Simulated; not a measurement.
# Se4Cu4, PBE with on-site exact exchange: a self-consistent calculation at fixed positions

Program: an electronic-structure code (development build), plane waves with its own PAW datasets. The cell is a known structure type with other elements put in, at an estimated volume. It was generated, and needn't be a real material.

## Input

Lengths are in Å, energies in eV and positions fractional. Keys for the starting density, mixing and convergence are left out.

```yaml
crystal:
  lattice:
    - [1.84790511, 3.20066264, 0.0]
    - [-3.69581022, 6.40132529, 0.0]
    - [0.0, 0.0, 5.30889736]
  atoms:
    - { symbol: Se, position: [0.3333, 0.1667, 0.25] }
    - { symbol: Se, position: [0.3333, 0.6667, 0.25] }
    - { symbol: Se, position: [0.6666, 0.33335, 0.75] }
    - { symbol: Se, position: [0.6666, 0.83335, 0.75] }
    - { symbol: Cu, position: [0.0, 0.0, 0.0] }
    - { symbol: Cu, position: [0.0, 0.5, 0.0] }
    - { symbol: Cu, position: [0.0, 0.0, 0.5] }
    - { symbol: Cu, position: [0.0, 0.5, 0.5] }
kpoints:
  mp_grid: { grid: [6, 3, 4], shift: [0.0, 0.5, 0.0] }
magnetization:
  spin_polarized: true
scf:
  occupations: { method: fermi_dirac }
hamiltonian:
  pseudopotentials: { kind: paw }
  xc: pbe
  hubbard:
    projectors: all-electron-ortho-atomic
    sites: [{ species: Cu, l: d, exx: { coeff: 0.1 } }]
basis:
  ecutwfc: 420
```

## Result

- Free energy: -48358.0019 eV per cell, -6044.7502 eV per atom (its zero depends on the PAW datasets)
- Energy extrapolated to zero smearing: -48357.9347 eV per cell
- Valence electrons: 140
- k-points at the start of the run: 30
- Spin: collinear, with every site's spin moment under 0.01 μB

Electrons near each atom are the smooth valence density's integral over a sphere (radii in Å: Se 1.40, Cu 1.40). The spheres may overlap, only waves up to 11 Å⁻¹ are summed, and the values aren't ionic charges.

| Atom | Electrons |
|---|---|
| Se 1 | 15.12 |
| Se 2 | 15.12 |
| Se 3 | 15.12 |
| Se 4 | 15.12 |
| Cu 5 | 18.73 |
| Cu 6 | 18.73 |
| Cu 7 | 18.73 |
| Cu 8 | 18.73 |

Long-wave Fourier components of the smooth valence density, as its integral over the cell times exp(-iG·r), in electrons:

| h k l | d, Å | Re | Im |
|---|---|---|---|
| 0 2 0 | 3.201 | 37.2 | 0.01 |
| 1 0 0 | 3.201 | 37.2 | -0.01 |
| 1 2 0 | 3.201 | 37.2 | 0.00 |
| 0 2 1 | 2.741 | -35.4 | 0.01 |
| 0 2 -1 | 2.741 | 35.4 | -0.01 |
| 1 0 1 | 2.741 | -35.4 | -0.01 |
| 1 0 -1 | 2.741 | 35.4 | 0.01 |
| 1 2 1 | 2.741 | 35.4 | 0.00 |
| 1 2 -1 | 2.741 | -35.4 | 0.00 |
| 0 0 2 | 2.654 | 14.9 | 0.00 |
| 0 2 2 | 2.043 | 62.1 | 0.00 |
| 0 2 -2 | 2.043 | 62.1 | 0.00 |
| 1 0 2 | 2.043 | 62.1 | 0.00 |
| 1 0 -2 | 2.043 | 62.1 | 0.00 |

This state isn't known to be the ground state.
